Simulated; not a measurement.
# SmAu2Se2, r2SCAN: a self-consistent calculation at fixed positions

Program: an electronic-structure code (development build), plane waves with its own PAW datasets. The cell is a known structure type with other elements put in, then strained and with its atoms displaced. It was generated, and needn't be a real material.

## Input

Lengths are in Å, energies in eV and positions fractional. Keys for the starting density, mixing and convergence are left out.

```yaml
crystal:
  lattice:
    - [-0.006455, 4.665779, -0.002662]
    - [4.671278, -0.006455, -0.005363]
    - [2.338709, 2.332788, -5.460228]
  atoms:
    - { symbol: Sm, position: [0.007373, 0.008813, 0.007545] }
    - { symbol: Au, position: [0.760299, 0.267472, 0.511991] }
    - { symbol: Au, position: [0.203441, 0.754129, 0.527923] }
    - { symbol: Se, position: [0.336489, 0.345549, 0.290141] }
    - { symbol: Se, position: [0.640905, 0.620685, 0.747945] }
kpoints:
  mp_grid: { grid: [4, 4, 4], shift: [0.0, 0.0, 0.5] }
magnetization:
  spin_polarized: false
scf:
  occupations: { method: fermi_dirac }
  lower_state_search: standard
hamiltonian:
  pseudopotentials: { kind: paw }
  xc: r2scan
basis:
  ecutwfc: 500
```

## Result

- Free energy: -45538.1944 eV per cell, -9107.6389 eV per atom (its zero depends on the PAW datasets)
- Energy extrapolated to zero smearing: -45538.1310 eV per cell
- Valence electrons: 86
- k-points at the start of the run: 32
- Spin: not polarised

Electrons near each atom are the smooth valence density's integral over a sphere (radii in Å: Sm 1.40, Au 1.40, Se 1.40). The spheres may overlap, only waves up to 11 Å⁻¹ are summed, and the values aren't ionic charges.

| Atom | Electrons |
|---|---|
| Sm 1 | 13.56 |
| Au 2 | 17.94 |
| Au 3 | 17.96 |
| Se 4 | 15.12 |
| Se 5 | 15.15 |

Long-wave Fourier components of the smooth valence density, as its integral over the cell times exp(-iG·r), in electrons:

| h k l | d, Å | Re | Im |
|---|---|---|---|
| 0 0 1 | 5.456 | -23.2 | 3.91 |
| 0 1 1 | 4.298 | -6.46 | -0.88 |
| 1 0 1 | 4.292 | -11.7 | -0.09 |
| 0 1 0 | 4.291 | -6.83 | -2.37 |
| 1 0 0 | 4.288 | 1.50 | -1.01 |
| 1 -1 0 | 3.306 | 7.67 | -5.30 |
| 1 1 1 | 3.297 | 7.26 | 1.89 |
| 0 1 2 | 2.873 | 26.7 | -4.00 |
| 1 0 2 | 2.870 | 25.9 | -4.11 |
| 1 0 -1 | 2.867 | 21.6 | 2.32 |
| 0 1 -1 | 2.867 | 27.6 | 3.96 |
| 1 -1 -1 | 2.828 | 24.5 | 6.70 |
| 1 -1 1 | 2.826 | 29.5 | 1.05 |
| 1 1 2 | 2.825 | 29.4 | -6.08 |

This state isn't known to be the ground state.
